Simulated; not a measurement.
# SnRbI3, PBE: a self-consistent calculation at fixed positions

Program: an electronic-structure code (development build), plane waves with its own PAW datasets. The cell is a known structure type with other elements put in, then strained and with its atoms displaced. It was generated, and needn't be a real material.

## Input

Lengths are in Å, energies in eV and positions fractional. Keys for the starting density, mixing and convergence are left out.

```yaml
crystal:
  lattice:
    - [6.21374, 0.007329, 0.001008]
    - [0.007329, 6.198985, -0.004867]
    - [0.001008, -0.004867, 6.200262]
  atoms:
    - { symbol: Sn, position: [0.007961, 0.051658, 0.060122] }
    - { symbol: Rb, position: [0.50984, 0.455029, 0.451145] }
    - { symbol: I, position: [0.454037, 0.953287, 0.038442] }
    - { symbol: I, position: [0.991725, 0.499345, 0.971645] }
    - { symbol: I, position: [0.041998, 0.016651, 0.504204] }
kpoints:
  mp_grid: { grid: [3, 3, 3], shift: [0.0, 0.5, 0.0] }
magnetization:
  spin_polarized: false
scf:
  occupations: { method: fermi_dirac }
  lower_state_search: "off"
hamiltonian:
  pseudopotentials: { kind: paw }
  xc: pbe
basis:
  ecutwfc: 420
```

## Result

- Free energy: -31834.4052 eV per cell, -6366.8810 eV per atom (its zero depends on the PAW datasets)
- Energy extrapolated to zero smearing: -31834.4052 eV per cell
- Valence electrons: 74
- k-points at the start of the run: 14
- Spin: not polarised

Electrons near each atom are the smooth valence density's integral over a sphere (radii in Å: Sn 1.40, Rb 1.40, I 1.40). The spheres may overlap, only waves up to 11 Å⁻¹ are summed, and the values aren't ionic charges.

| Atom | Electrons |
|---|---|
| Sn 1 | 12.16 |
| Rb 2 | 7.41 |
| I 3 | 15.11 |
| I 4 | 15.11 |
| I 5 | 15.12 |

Long-wave Fourier components of the smooth valence density, as the integral over the cell of the density times exp(-iG·r), in electrons:

| h k l | d, Å | Re | Im |
|---|---|---|---|
| 1 0 0 | 6.214 | 19.8 | -7.48 |
| 0 0 1 | 6.200 | 18.6 | -7.06 |
| 0 1 0 | 6.199 | 18.7 | -3.08 |
| 1 1 0 | 4.394 | 3.63 | -15.1 |
| 1 0 1 | 4.390 | 2.29 | 3.28 |
| 1 0 -1 | 4.388 | 4.33 | -3.96 |
| 0 1 -1 | 4.387 | 1.55 | 10.4 |
| 1 -1 0 | 4.383 | 2.27 | -1.78 |
| 0 1 1 | 4.380 | 0.09 | -3.40 |
| 1 1 -1 | 3.586 | -26.1 | -2.72 |
| 1 1 1 | 3.583 | -30.5 | -10.9 |
| 1 -1 1 | 3.582 | -29.9 | 1.61 |
| 1 -1 -1 | 3.577 | -30.9 | 8.99 |
| 2 0 0 | 3.107 | 40.7 | 0.28 |

This state isn't known to be the ground state.
